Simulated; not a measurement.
# ThPd2Ge2, a composed functional: a self-consistent calculation at fixed positions

Program: an electronic-structure code (development build), plane waves with its own PAW datasets. The cell is strained, with displaced atoms. It was generated, and needn't be a real material.

## Input

Lengths are in Å, energies in eV and positions fractional. Keys for the starting density, mixing and convergence are left out.

```yaml
crystal:
  lattice:
    - [-0.003367, 4.392897, 0.002981]
    - [4.39595, -0.003367, -0.000764]
    - [2.19719, 2.191258, -5.168158]
  atoms:
    - { symbol: Th, position: [0.993456, 0.989379, 0.006449] }
    - { symbol: Pd, position: [0.754383, 0.25922, 0.508064] }
    - { symbol: Pd, position: [0.254168, 0.767845, 0.487407] }
    - { symbol: Ge, position: [0.377925, 0.370157, 0.239028] }
    - { symbol: Ge, position: [0.631281, 0.630149, 0.748249] }
kpoints:
  mp_grid: { grid: [3, 3, 2], shift: [0, 0, 0] }
magnetization:
  spin_polarized: false
scf:
  occupations: { method: fermi_dirac, width: 0.0132 }
hamiltonian:
  pseudopotentials: { kind: paw }
  xc: { exchange: pbe, correlation: pbe, exx: { coeff: 0.253 } }
basis:
  ecutwfc: 420
```

## Result

The hybrid ran on the mesh above. Its free energy and density were then corrected to a 5×5×4 mesh, by adding the change that a PBE run showed between the two meshes.

- Free energy: -35778.2753 eV per cell, -7155.6551 eV per atom (its zero depends on the PAW datasets)
- Valence electrons: 76
- k-points at the start of the run: 10
- Spin: not polarised

Electrons near each atom are the smooth valence density's integral over a sphere (radii in Å: Th 1.40, Pd 1.40, Ge 1.40). The spheres may overlap, only waves up to 11 Å⁻¹ are summed, and the values aren't ionic charges.

| Atom | Electrons |
|---|---|
| Th 1 | 8.33 |
| Pd 2 | 17.44 |
| Pd 3 | 17.45 |
| Ge 4 | 13.10 |
| Ge 5 | 13.10 |

Long-wave Fourier components of the smooth valence density, as its integral over the cell times exp(-iG·r), in electrons:

| h k l | d, Å | Re | Im |
|---|---|---|---|
| 0 0 1 | 5.169 | -22.3 | -0.73 |
| 0 1 1 | 4.046 | -9.62 | -0.56 |
| 1 0 0 | 4.045 | -9.58 | 0.70 |
| 0 1 0 | 4.045 | -8.51 | 0.36 |
| 1 0 1 | 4.041 | -12.2 | -0.15 |
| 1 -1 0 | 3.110 | -0.43 | -2.07 |
| 1 1 1 | 3.105 | -0.39 | 2.83 |
| 1 0 -1 | 2.713 | 16.9 | -0.68 |
| 0 1 2 | 2.713 | 12.3 | 1.00 |
| 0 1 -1 | 2.712 | 13.8 | -0.01 |
| 1 0 2 | 2.710 | 17.6 | 0.49 |
| 1 -1 -1 | 2.666 | 24.7 | 0.92 |
| 1 -1 1 | 2.663 | 23.8 | 1.35 |
| 1 1 0 | 2.663 | 22.9 | -2.04 |

This state isn't known to be the ground state.
